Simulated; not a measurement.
# Pr2Au4, ωPBEh: a self-consistent calculation at fixed positions

Program: an electronic-structure code (development build), plane waves with its own PAW datasets. The cell is a known structure type with other elements put in, at an estimated volume. It was generated, and needn't be a real material.

## Input

Lengths are in Å, energies in eV and positions fractional. Keys for the starting density, mixing and convergence are left out.

```yaml
crystal:
  lattice:
    - [0.0, 4.050748, 4.050748]
    - [4.050748, 0.0, 4.050748]
    - [4.050748, 4.050748, 0.0]
  atoms:
    - { symbol: Pr, position: [0.0, 0.0, 0.0], spin: 2.0 }
    - { symbol: Pr, position: [0.25, 0.25, 0.25], spin: 2.0 }
    - { symbol: Au, position: [0.625, 0.625, 0.625] }
    - { symbol: Au, position: [0.125, 0.625, 0.625] }
    - { symbol: Au, position: [0.625, 0.625, 0.125] }
    - { symbol: Au, position: [0.625, 0.125, 0.625] }
kpoints:
  mp_grid: { grid: [2, 2, 2], shift: [0, 0, 0] }
magnetization:
  spin_polarized: true
scf:
  occupations: { method: fermi_dirac }
hamiltonian:
  pseudopotentials: { kind: paw }
  xc: wpbeh
basis:
  ecutwfc: 420
```

## Result

The hybrid ran on the mesh above. Its free energy and density were then corrected to a 4×4×4 mesh, by adding the change that a PBE run showed between the two meshes.

- Free energy: -66431.2247 eV per cell, -11071.8708 eV per atom (its zero depends on the PAW datasets)
- Valence electrons: 102
- Spin: collinear
- Total spin moment of the cell: about 6.7 μB

Electrons near each atom are the smooth valence density's integral over a sphere (radii in Å: Pr 1.40, Au 1.40). The spheres may overlap, only waves up to 11 Å⁻¹ are summed, and the values aren't ionic charges. The spin moments are the program's own, from other spheres that don't overlap.

| Atom | Electrons | Spin moment, μB |
|---|---|---|
| Pr 1 | 10.35 | 2.42 |
| Pr 2 | 10.35 | 2.42 |
| Au 3 | 17.90 | 0.27 |
| Au 4 | 17.90 | 0.27 |
| Au 5 | 17.90 | 0.27 |
| Au 6 | 17.90 | 0.27 |

Long-wave Fourier components of the smooth valence density, as its integral over the cell times exp(-iG·r), in electrons:

| h k l | d, Å | Re | Im |
|---|---|---|---|
| 0 0 1 | 4.677 | -13.1 | 13.1 |
| 0 1 0 | 4.677 | -13.1 | 13.1 |
| 1 0 0 | 4.677 | -13.1 | 13.1 |
| 1 1 1 | 4.677 | -13.1 | -13.1 |
| 0 1 -1 | 2.864 | 10.3 | 0.00 |
| 1 0 -1 | 2.864 | 10.3 | 0.00 |
| 1 1 2 | 2.864 | 10.3 | 0.00 |
| 1 2 1 | 2.864 | 10.3 | 0.00 |
| 1 -1 0 | 2.864 | 10.3 | 0.00 |
| 2 1 1 | 2.864 | 10.3 | 0.00 |
| 0 1 2 | 2.443 | 17.3 | 17.3 |
| 0 2 1 | 2.443 | 17.3 | 17.3 |
| 1 0 2 | 2.443 | 17.3 | 17.3 |
| 1 1 -1 | 2.443 | 17.3 | -17.3 |

This state isn't known to be the ground state. A hybrid can settle in a wrong state on a partly filled d or f shell, so these values are doubtful.
